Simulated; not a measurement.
# Ta2S6Ag2, a composed functional: a self-consistent calculation at fixed positions

Program: an electronic-structure code (development build), plane waves with its own PAW datasets. The cell is a slab in vacuum. It was generated, and needn't be a real material.

## Input

Lengths are in Å, energies in eV and positions fractional. Keys for the starting density, mixing and convergence are left out.

```yaml
crystal:
  lattice:
    - [7.447999, 0.0, 0.0]
    - [0.50317, 7.948482, 0.0]
    - [0.0, 0.0, 19.86612758]
  atoms:
    - { symbol: Ta, position: [0.545507, 0.800057, 0.54192019] }
    - { symbol: Ta, position: [0.530247, 0.230409, 0.4548131] }
    - { symbol: S, position: [0.268751, 0.748051, 0.4800331] }
    - { symbol: S, position: [0.842321, 0.221366, 0.52937881] }
    - { symbol: Ag, position: [0.044006, 0.479422, 0.50215592] }
    - { symbol: Ag, position: [0.052972, 0.983127, 0.50005101] }
    - { symbol: S, position: [0.700538, 0.568526, 0.42786396] }
    - { symbol: S, position: [0.432478, 0.067649, 0.57213604] }
    - { symbol: S, position: [0.444036, 0.415883, 0.56714386] }
    - { symbol: S, position: [0.681884, 0.925852, 0.44622466] }
kpoints:
  mp_grid: { grid: [3, 3, 1], shift: [0.5, 0.5, 0.0] }
magnetization:
  spin_polarized: false
scf:
  occupations: { method: cold, width: 0.0113 }
  lower_state_search: "off"
hamiltonian:
  pseudopotentials: { kind: paw }
  xc:
    exchange: { pbe: { weight: 1.0, kappa: 1.01, mu: 0.2158 } }
    correlation: pbe
efield:
  axis: 3
  dipole_correction: true
basis:
  ecutwfc: 420
```

## Result

- Free energy: -40456.7775 eV per cell, -4045.6778 eV per atom (its zero depends on the PAW datasets)
- Energy extrapolated to zero smearing: -40456.7775 eV per cell
- Valence electrons: 100
- k-points at the start of the run: 5
- Spin: not polarised

Electrons near each atom are the smooth valence density's integral over a sphere (radii in Å: Ta 1.40, S 1.32, Ag 1.40). The spheres may overlap, only waves up to 11 Å⁻¹ are summed, and the values aren't ionic charges.

| Atom | Electrons |
|---|---|
| Ta 1 | 10.98 |
| Ta 2 | 10.64 |
| S 3 | 5.25 |
| S 4 | 5.13 |
| Ag 5 | 17.77 |
| Ag 6 | 17.99 |
| S 7 | 4.97 |
| S 8 | 5.28 |
| S 9 | 5.01 |
| S 10 | 5.26 |

Long-wave Fourier components of the smooth valence density, as its integral over the cell times exp(-iG·r), in electrons:

| h k l | d, Å | Re | Im |
|---|---|---|---|
| 0 0 1 | 19.866 | -95.3 | 0.82 |
| 0 0 2 | 9.933 | 82.4 | -1.40 |
| 0 1 0 | 7.949 | 5.94 | -1.04 |
| 1 0 0 | 7.433 | 0.58 | -0.22 |
| 0 1 1 | 7.380 | -5.89 | 2.12 |
| 0 1 -1 | 7.380 | -5.74 | -0.50 |
| 1 0 1 | 6.962 | 1.19 | -0.67 |
| 1 0 -1 | 6.962 | -6.65 | 2.52 |
| 0 0 3 | 6.622 | -65.0 | 1.63 |
| 0 1 2 | 6.206 | 6.02 | -2.27 |
| 0 1 -2 | 6.206 | 4.79 | 1.87 |
| 1 0 2 | 5.951 | 1.94 | -0.28 |
| 1 0 -2 | 5.951 | 15.0 | -5.34 |
| 1 1 0 | 5.609 | -1.80 | -0.23 |

This state isn't known to be the ground state.
